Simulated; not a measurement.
# Zr2, r2SCAN: a self-consistent calculation at fixed positions

Program: an electronic-structure code (development build), plane waves with its own PAW datasets. The cell is a known structure type with other elements put in, then strained and with its atoms displaced. It was generated, and needn't be a real material.

## Input

Lengths are in Å, energies in eV and positions fractional. Keys for the starting density, mixing and convergence are left out.

```yaml
crystal:
  lattice:
    - [1.550576, 2.684969, -0.006036]
    - [-1.550909, 2.685162, -0.000201]
    - [-0.00925, -0.005708, 4.923787]
  atoms:
    - { symbol: Zr, position: [0.376654, 0.272017, 0.232479] }
    - { symbol: Zr, position: [0.597522, 0.675975, 0.745699] }
kpoints:
  mp_grid: { grid: [7, 7, 4], shift: [0.5, 0.0, 0.5] }
magnetization:
  spin_polarized: false
scf:
  occupations: { method: fermi_dirac }
  lower_state_search: "off"
hamiltonian:
  pseudopotentials: { kind: paw }
  xc: r2scan
basis:
  ecutwfc: 500
```

## Result

- Free energy: -8389.7513 eV per cell, -4194.8756 eV per atom (its zero depends on the PAW datasets)
- Energy extrapolated to zero smearing: -8389.7176 eV per cell
- Valence electrons: 24
- k-points at the start of the run: 98
- Spin: not polarised

Electrons near each atom are the smooth valence density's integral over a sphere (radii in Å: Zr 1.40). The spheres may overlap, only waves up to 11 Å⁻¹ are summed, and the values aren't ionic charges.

| Atom | Electrons |
|---|---|
| Zr 1 | 10.26 |
| Zr 2 | 10.25 |

Long-wave Fourier components of the smooth valence density, as its integral over the cell times exp(-iG·r), in electrons:

| h k l | d, Å | Re | Im |
|---|---|---|---|
| 0 0 1 | 4.924 | 0.75 | 0.05 |
| 0 1 0 | 2.686 | -3.05 | -0.50 |
| 1 0 0 | 2.686 | -7.86 | -0.64 |
| 1 1 0 | 2.685 | -3.83 | -0.96 |
| 0 0 2 | 2.462 | -8.91 | -1.23 |
| 1 0 -1 | 2.362 | 5.09 | 0.06 |
| 0 1 1 | 2.360 | -7.93 | -1.87 |
| 1 1 -1 | 2.360 | -7.80 | -1.39 |
| 0 1 -1 | 2.356 | 7.87 | 0.75 |
| 1 1 1 | 2.355 | 7.25 | 2.35 |
| 1 0 1 | 2.353 | -5.55 | -0.84 |
| 1 0 -2 | 1.819 | 4.29 | -0.24 |
| 0 1 2 | 1.817 | 1.15 | 0.36 |
| 1 1 -2 | 1.817 | 1.65 | 0.18 |

This state isn't known to be the ground state.
